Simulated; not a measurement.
# CuCrSe2, PBEsol with spin-orbit coupling: a self-consistent calculation at fixed positions

Program: an electronic-structure code (development build), plane waves with its own PAW datasets. The cell is a known structure type with other elements put in, at an estimated volume. It was generated, and needn't be a real material.

## Input

Lengths are in Å, energies in eV and positions fractional. Keys for the starting density, mixing and convergence are left out.

```yaml
crystal:
  lattice:
    - [1.819903, 3.152165, 0.0]
    - [-1.819903, 3.152165, 0.0]
    - [-1.819903, 1.050718, 6.913048]
  atoms:
    - { symbol: Cu, position: [0.1518, 0.6964, 0.4554] }
    - { symbol: Cr, position: [0.0, 0.0, 0.0] }
    - { symbol: Se, position: [0.2694, 0.4612, 0.8082] }
    - { symbol: Se, position: [0.7335, 0.533, 0.2005] }
kpoints:
  mp_grid: { grid: [6, 6, 3], shift: [0.0, 0.0, 0.0] }
magnetization:
  noncollinear: true
  spin_orbit: true
scf:
  occupations: { method: gaussian, width: 0.0192 }
hamiltonian:
  pseudopotentials: { kind: paw_fr }
  xc: pbesol
basis:
  ecutwfc: 420
```

## Result

- Free energy: -20786.8922 eV per cell, -5196.7230 eV per atom (its zero depends on the PAW datasets)
- Energy extrapolated to zero smearing: -20786.8912 eV per cell
- Valence electrons: 65
- k-points at the start of the run: 108 (the crystal's symmetry wasn't imposed)
- Spin: spinor wavefunctions, with every site's spin moment under 0.01 μB

Electrons near each atom are the smooth valence density's integral over a sphere (radii in Å: Cu 1.40, Cr 1.40, Se 1.40). The spheres may overlap, only waves up to 11 Å⁻¹ are summed, and the values aren't ionic charges.

| Atom | Electrons |
|---|---|
| Cu 1 | 18.20 |
| Cr 2 | 13.48 |
| Se 3 | 15.10 |
| Se 4 | 15.08 |

Long-wave Fourier components of the smooth valence density, as its integral over the cell times exp(-iG·r), in electrons:

| h k l | d, Å | Re | Im |
|---|---|---|---|
| 0 0 1 | 6.913 | 5.33 | -5.19 |
| 0 0 2 | 3.457 | 4.84 | 9.18 |
| 1 1 0 | 3.116 | 15.7 | 12.0 |
| 1 0 0 | 3.116 | 15.7 | -12.0 |
| 0 1 1 | 3.116 | 15.7 | -12.0 |
| 1 0 -1 | 3.016 | -16.7 | 13.4 |
| 0 1 0 | 3.016 | -16.7 | 13.4 |
| 1 1 1 | 3.016 | -16.7 | -13.4 |
| 1 1 -1 | 2.693 | 15.9 | -7.96 |
| 0 1 2 | 2.693 | 15.9 | 7.96 |
| 1 0 1 | 2.693 | 15.9 | 7.96 |
| 0 1 -1 | 2.510 | -1.26 | -13.7 |
| 1 0 -2 | 2.510 | -1.26 | -13.7 |
| 1 1 2 | 2.510 | -1.26 | 13.7 |

A later search on this cell and these settings reached a state 262 meV per atom lower, so the state above isn't the ground state.
